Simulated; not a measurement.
# NiSeSb, a composed functional: a self-consistent calculation at fixed positions

Program: an electronic-structure code (development build), plane waves with its own PAW datasets. The cell is a known structure type with other elements put in, then strained and with its atoms displaced. It was generated, and needn't be a real material.

## Input

Lengths are in Å, energies in eV and positions fractional. Keys for the starting density, mixing and convergence are left out.

```yaml
crystal:
  lattice:
    - [0.0576, 3.2139, 3.184829]
    - [3.195382, 0.054152, 3.188278]
    - [3.214305, 3.236271, 0.03523]
  atoms:
    - { symbol: Ni, position: [0.014755, 0.988284, 0.975241] }
    - { symbol: Se, position: [0.214556, 0.246688, 0.264818] }
    - { symbol: Sb, position: [0.744027, 0.764212, 0.76896] }
kpoints:
  mp_grid: { grid: [3, 3, 3], shift: [0, 0, 0] }
magnetization:
  spin_polarized: false
scf:
  occupations: { method: fermi_dirac }
hamiltonian:
  pseudopotentials: { kind: paw }
  xc: { preset: r2scan0, exx: 0.385 }
basis:
  ecutwfc: 500
```

## Result

The hybrid ran on the mesh above. Its free energy and density were then corrected to a 5×5×5 mesh, by adding the change that an r2SCAN run showed between the two meshes.

- Free energy: -17816.0102 eV per cell, -5938.6701 eV per atom (its zero depends on the PAW datasets)
- Valence electrons: 49
- k-points at the start of the run: 14
- Spin: not polarised

Electrons near each atom are the smooth valence density's integral over a sphere (radii in Å: Ni 1.38, Se 1.40, Sb 1.40). The spheres may overlap, only waves up to 11 Å⁻¹ are summed, and the values aren't ionic charges.

| Atom | Electrons |
|---|---|
| Ni 1 | 17.56 |
| Se 2 | 14.87 |
| Sb 3 | 12.92 |

Long-wave Fourier components of the smooth valence density, as its integral over the cell times exp(-iG·r), in electrons:

| h k l | d, Å | Re | Im |
|---|---|---|---|
| 1 1 1 | 3.729 | 11.3 | 4.02 |
| 0 0 1 | 3.675 | 14.8 | 0.35 |
| 0 1 0 | 3.646 | 16.0 | -0.90 |
| 1 0 0 | 3.641 | 17.1 | -3.06 |
| 1 0 1 | 3.197 | -6.30 | 0.18 |
| 0 1 1 | 3.175 | -6.49 | 5.92 |
| 1 1 0 | 3.169 | -6.00 | -2.51 |
| 1 1 2 | 2.280 | 26.5 | 1.99 |
| 2 1 1 | 2.262 | 26.3 | 2.79 |
| 1 2 1 | 2.256 | 26.4 | 2.22 |
| 0 1 -1 | 2.240 | 26.9 | 0.22 |
| 1 0 -1 | 2.229 | 25.9 | 0.83 |
| 1 -1 0 | 2.227 | 26.3 | 0.63 |
| 2 1 2 | 1.945 | 13.6 | 0.29 |

This state isn't known to be the ground state.
